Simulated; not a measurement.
# Al2HgS4, revPBE: a self-consistent calculation at fixed positions

Program: an electronic-structure code (development build), plane waves with its own PAW datasets. The cell matches entry 1537365 of the Crystallography Open Database, at 1.047 times its volume per atom.

## Input

Lengths are in Å, energies in eV and positions fractional. Keys for the starting density, mixing and convergence are left out.

```yaml
crystal:
  lattice:
    - [-2.78652576, 2.78652576, 5.20950334]
    - [2.78652576, -2.78652576, 5.20950334]
    - [2.78652576, 2.78652576, -5.20950334]
  atoms:
    - { symbol: Al, position: [0.5, 0.5, 0.0] }
    - { symbol: Hg, position: [0.0, 0.0, 0.0] }
    - { symbol: Al, position: [0.75, 0.25, 0.5] }
    - { symbol: S, position: [0.397, 0.417, 0.54] }
    - { symbol: S, position: [0.583, 0.123, 0.98] }
    - { symbol: S, position: [0.877, 0.857, 0.46] }
    - { symbol: S, position: [0.143, 0.603, 0.02] }
kpoints:
  mp_grid: { grid: [4, 4, 5], shift: [0.5, 0.5, 0.5] }
magnetization:
  spin_polarized: false
scf:
  occupations: { method: cold, width: 0.197 }
  lower_state_search: "off"
hamiltonian:
  pseudopotentials: { kind: paw }
  xc: revpbe
basis:
  ecutwfc: 420
```

## Result

- Free energy: -18526.9155 eV per cell, -2646.7022 eV per atom (its zero depends on the PAW datasets)
- Energy extrapolated to zero smearing: -18526.9155 eV per cell
- Valence electrons: 50
- k-points at the start of the run: 40
- Spin: not polarised

Electrons near each atom are the smooth valence density's integral over a sphere (radii in Å: Al 1.40, Hg 1.40, S 1.32). The spheres may overlap, only waves up to 11 Å⁻¹ are summed, and the values aren't ionic charges.

| Atom | Electrons |
|---|---|
| Al 1 | 2.32 |
| Hg 2 | 18.58 |
| Al 3 | 2.13 |
| S 4 | 5.38 |
| S 5 | 5.38 |
| S 6 | 5.38 |
| S 7 | 5.38 |

Long-wave Fourier components of the smooth valence density, as its integral over the cell times exp(-iG·r), in electrons:

| h k l | d, Å | Re | Im |
|---|---|---|---|
| 1 1 -1 | 5.210 | 14.0 | 0.00 |
| 0 1 0 | 4.914 | 13.5 | -0.60 |
| 0 1 -1 | 4.914 | 13.5 | 0.60 |
| 1 0 0 | 4.914 | 13.5 | 0.60 |
| 1 0 -1 | 4.914 | 13.5 | -0.60 |
| 0 0 1 | 3.941 | 15.1 | 0.00 |
| 1 -1 0 | 3.941 | 15.1 | 0.00 |
| 0 2 -1 | 3.143 | 14.0 | -11.1 |
| 1 1 0 | 3.143 | 14.0 | 11.1 |
| 1 1 -2 | 3.143 | 14.0 | 11.1 |
| 2 0 -1 | 3.143 | 14.0 | -11.1 |
| 1 2 -2 | 2.947 | 13.0 | -0.61 |
| 1 2 -1 | 2.947 | 13.0 | 0.61 |
| 2 1 -2 | 2.947 | 13.0 | 0.61 |

This state isn't known to be the ground state.
